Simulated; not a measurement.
# Al2Cd2Cu2Se2, PBE: a self-consistent calculation at fixed positions

Program: an electronic-structure code (development build), plane waves with its own PAW datasets. The cell is a known structure type with other elements put in, then strained and with its atoms displaced. It was generated, and needn't be a real material.

## Input

Lengths are in Å, energies in eV and positions fractional. Keys for the starting density, mixing and convergence are left out.

```yaml
crystal:
  lattice:
    - [4.066334, 0.032355, -0.019973]
    - [0.032355, 3.974804, 0.023438]
    - [-0.043396, 0.050925, 8.526122]
  atoms:
    - { symbol: Al, position: [0.271167, 0.721583, 0.490263] }
    - { symbol: Al, position: [0.762285, 0.228, 0.484938] }
    - { symbol: Cd, position: [0.263924, 0.202777, 0.165851] }
    - { symbol: Cd, position: [0.725184, 0.780501, 0.831421] }
    - { symbol: Cu, position: [0.289414, 0.759276, 0.004431] }
    - { symbol: Cu, position: [0.76215, 0.228347, 0.029326] }
    - { symbol: Se, position: [0.222115, 0.256756, 0.654847] }
    - { symbol: Se, position: [0.766415, 0.728917, 0.315825] }
kpoints:
  mp_grid: { grid: [5, 5, 2], shift: [0.0, 0.5, 0.0] }
magnetization:
  spin_polarized: false
scf:
  occupations: { method: fermi_dirac }
  lower_state_search: "off"
hamiltonian:
  pseudopotentials: { kind: paw }
  xc: pbe
basis:
  ecutwfc: 420
```

## Result

- Free energy: -41768.6248 eV per cell, -5221.0781 eV per atom (its zero depends on the PAW datasets)
- Energy extrapolated to zero smearing: -41768.5637 eV per cell
- Valence electrons: 116
- k-points at the start of the run: 26
- Spin: not polarised

Electrons near each atom are the smooth valence density's integral over a sphere (radii in Å: Al 1.40, Cd 1.40, Cu 1.40, Se 1.40). The spheres may overlap, only waves up to 11 Å⁻¹ are summed, and the values aren't ionic charges.

| Atom | Electrons |
|---|---|
| Al 1 | 2.41 |
| Al 2 | 2.40 |
| Cd 3 | 19.14 |
| Cd 4 | 18.92 |
| Cu 5 | 18.77 |
| Cu 6 | 18.73 |
| Se 7 | 15.20 |
| Se 8 | 15.16 |

Long-wave Fourier components of the smooth valence density, as its integral over the cell times exp(-iG·r), in electrons:

| h k l | d, Å | Re | Im |
|---|---|---|---|
| 0 0 1 | 8.525 | 35.7 | -5.42 |
| 0 0 2 | 4.263 | 4.66 | -9.25 |
| 1 0 0 | 4.066 | -3.15 | 0.43 |
| 0 1 0 | 3.974 | 8.48 | 0.39 |
| 1 0 -1 | 3.684 | -3.55 | 2.18 |
| 1 0 1 | 3.655 | -8.74 | 1.34 |
| 0 1 1 | 3.619 | 0.80 | 1.64 |
| 0 1 -1 | 3.586 | 14.4 | 3.01 |
| 1 0 -2 | 2.957 | 33.8 | -2.33 |
| 1 0 2 | 2.927 | -38.2 | -6.13 |
| 0 1 2 | 2.924 | -43.5 | -5.33 |
| 0 1 -2 | 2.890 | 44.3 | -0.18 |
| 1 1 0 | 2.865 | -18.2 | -7.37 |
| 0 0 3 | 2.842 | 19.8 | -3.80 |

This state isn't known to be the ground state.
